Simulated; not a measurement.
# AgBr2, a composed functional: a self-consistent calculation at fixed positions

Program: an electronic-structure code (development build), plane waves with its own PAW datasets. The cell is a known structure type with other elements put in, then strained and with its atoms displaced. It was generated, and needn't be a real material.

## Input

Lengths are in Å, energies in eV and positions fractional. Keys for the starting density, mixing and convergence are left out.

```yaml
crystal:
  lattice:
    - [1.932216, 3.329563, -0.005241]
    - [-1.866939, 3.291875, -0.05201]
    - [0.051927, -2.25922, 5.981032]
  atoms:
    - { symbol: Ag, position: [0.985174, 0.016767, 0.013154] }
    - { symbol: Br, position: [0.250035, 0.244437, 0.740927] }
    - { symbol: Br, position: [0.756971, 0.748768, 0.254277] }
kpoints:
  mp_grid: { grid: [4, 4, 2], shift: [0, 0, 0] }
magnetization:
  spin_polarized: false
scf:
  occupations: { method: fermi_dirac }
hamiltonian:
  pseudopotentials: { kind: paw }
  xc:
    exchange: pbe
    correlation: pbe
    exx: { coeff: 0.106, omega: 0.193 }
basis:
  ecutwfc: 420
```

## Result

The hybrid ran on the mesh above. Its free energy and density were then corrected to a 6×6×3 mesh, by adding the change that a PBE run showed between the two meshes.

- Free energy: -13160.1501 eV per cell, -4386.7167 eV per atom (its zero depends on the PAW datasets)
- Valence electrons: 33
- k-points at the start of the run: 20
- Spin: not polarised

Electrons near each atom are the smooth valence density's integral over a sphere (radii in Å: Ag 1.40, Br 1.40). The spheres may overlap, only waves up to 11 Å⁻¹ are summed, and the values aren't ionic charges.

| Atom | Electrons |
|---|---|
| Ag 1 | 18.03 |
| Br 2 | 6.02 |
| Br 3 | 6.08 |

Long-wave Fourier components of the smooth valence density, as its integral over the cell times exp(-iG·r), in electrons:

| h k l | d, Å | Re | Im |
|---|---|---|---|
| 0 0 1 | 5.960 | 16.3 | -1.38 |
| 1 0 0 | 3.275 | 13.4 | 1.23 |
| 1 1 -1 | 3.265 | 13.3 | 0.93 |
| 0 1 0 | 3.196 | 13.2 | -1.38 |
| 1 0 -1 | 3.102 | 6.71 | 2.49 |
| 0 1 -1 | 3.098 | 6.90 | -0.33 |
| 1 1 0 | 3.086 | 6.90 | -0.15 |
| 0 0 2 | 2.980 | 6.84 | -2.25 |
| 1 0 1 | 2.683 | 16.0 | 0.09 |
| 1 1 -2 | 2.683 | 15.8 | 1.64 |
| 0 1 1 | 2.600 | 15.2 | -1.98 |
| 0 1 -2 | 2.449 | 10.8 | 0.63 |
| 1 0 -2 | 2.419 | 10.3 | 2.69 |
| 1 1 1 | 2.408 | 10.6 | -0.99 |

This state isn't known to be the ground state.
